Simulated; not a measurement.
# NdP2Ni2, PBE +U: a self-consistent calculation at fixed positions

Program: an electronic-structure code (development build), plane waves with its own PAW datasets. The cell matches entry 1540175 of the Crystallography Open Database, at 1.000 times its volume per atom.

## Input

Lengths are in Å, energies in eV and positions fractional. Keys for the starting density, mixing and convergence are left out.

```yaml
crystal:
  lattice:
    - [-1.9710969, 1.9710969, 4.73073256]
    - [1.9710969, -1.9710969, 4.73073256]
    - [1.9710969, 1.9710969, -4.73073256]
  atoms:
    - { symbol: Nd, position: [0.0, 0.0, 0.0], spin: 3.0 }
    - { symbol: P, position: [0.375, 0.375, 0.0] }
    - { symbol: P, position: [0.625, 0.625, 0.0] }
    - { symbol: Ni, position: [0.75, 0.25, 0.5], spin: -2.0 }
    - { symbol: Ni, position: [0.25, 0.75, 0.5], spin: 2.0 }
kpoints:
  mp_grid: { grid: [5, 5, 6], shift: [0.0, 0.0, 0.0] }
magnetization:
  spin_polarized: true
scf:
  occupations: { method: fermi_dirac }
hamiltonian:
  pseudopotentials: { kind: paw }
  xc: pbe
  hubbard:
    projectors: all-electron-ortho-atomic
    sites:
      - { species: Nd, l: f, u_eff: 5.02 }
      - { species: Ni, l: d, u_eff: 2.67 }
basis:
  ecutwfc: 420
```

## Result

- Free energy: -20523.6291 eV per cell, -4104.7258 eV per atom (its zero depends on the PAW datasets)
- Energy extrapolated to zero smearing: -20523.6038 eV per cell
- Valence electrons: 60
- k-points at the start of the run: 48
- Spin: collinear
- Total spin moment of the cell: about 3.0 μB

Electrons near each atom are the smooth valence density's integral over a sphere (radii in Å: Nd 1.40, P 1.39, Ni 1.38). The spheres may overlap, only waves up to 11 Å⁻¹ are summed, and the values aren't ionic charges. The spin moments are the program's own, from other spheres that don't overlap.

| Atom | Electrons | Spin moment, μB |
|---|---|---|
| Nd 1 | 11.58 | 3.01 |
| P 2 | 4.93 | -0.01 |
| P 3 | 4.93 | -0.01 |
| Ni 4 | 18.12 | -0.02 |
| Ni 5 | 18.12 | -0.02 |

Long-wave Fourier components of the smooth valence density, as its integral over the cell times exp(-iG·r), in electrons:

| h k l | d, Å | Re | Im |
|---|---|---|---|
| 1 1 -1 | 4.731 | -22.0 | 0.00 |
| 0 1 0 | 3.639 | 4.55 | 0.00 |
| 0 1 -1 | 3.639 | 4.55 | 0.00 |
| 1 0 0 | 3.639 | 4.55 | 0.00 |
| 1 0 -1 | 3.639 | 4.55 | 0.00 |
| 0 0 1 | 2.788 | -17.6 | 0.00 |
| 1 -1 0 | 2.788 | -17.6 | 0.00 |
| 1 2 -2 | 2.463 | 6.26 | 0.00 |
| 1 2 -1 | 2.463 | 6.26 | 0.00 |
| 2 1 -1 | 2.463 | 6.26 | 0.00 |
| 2 1 -2 | 2.463 | 6.26 | 0.00 |
| 0 2 -1 | 2.402 | 28.7 | 0.00 |
| 1 1 0 | 2.402 | 28.7 | 0.00 |
| 1 1 -2 | 2.402 | 28.7 | 0.00 |

This state isn't known to be the ground state. An open f shell has many self-consistent states, and a run often ends in a higher one.
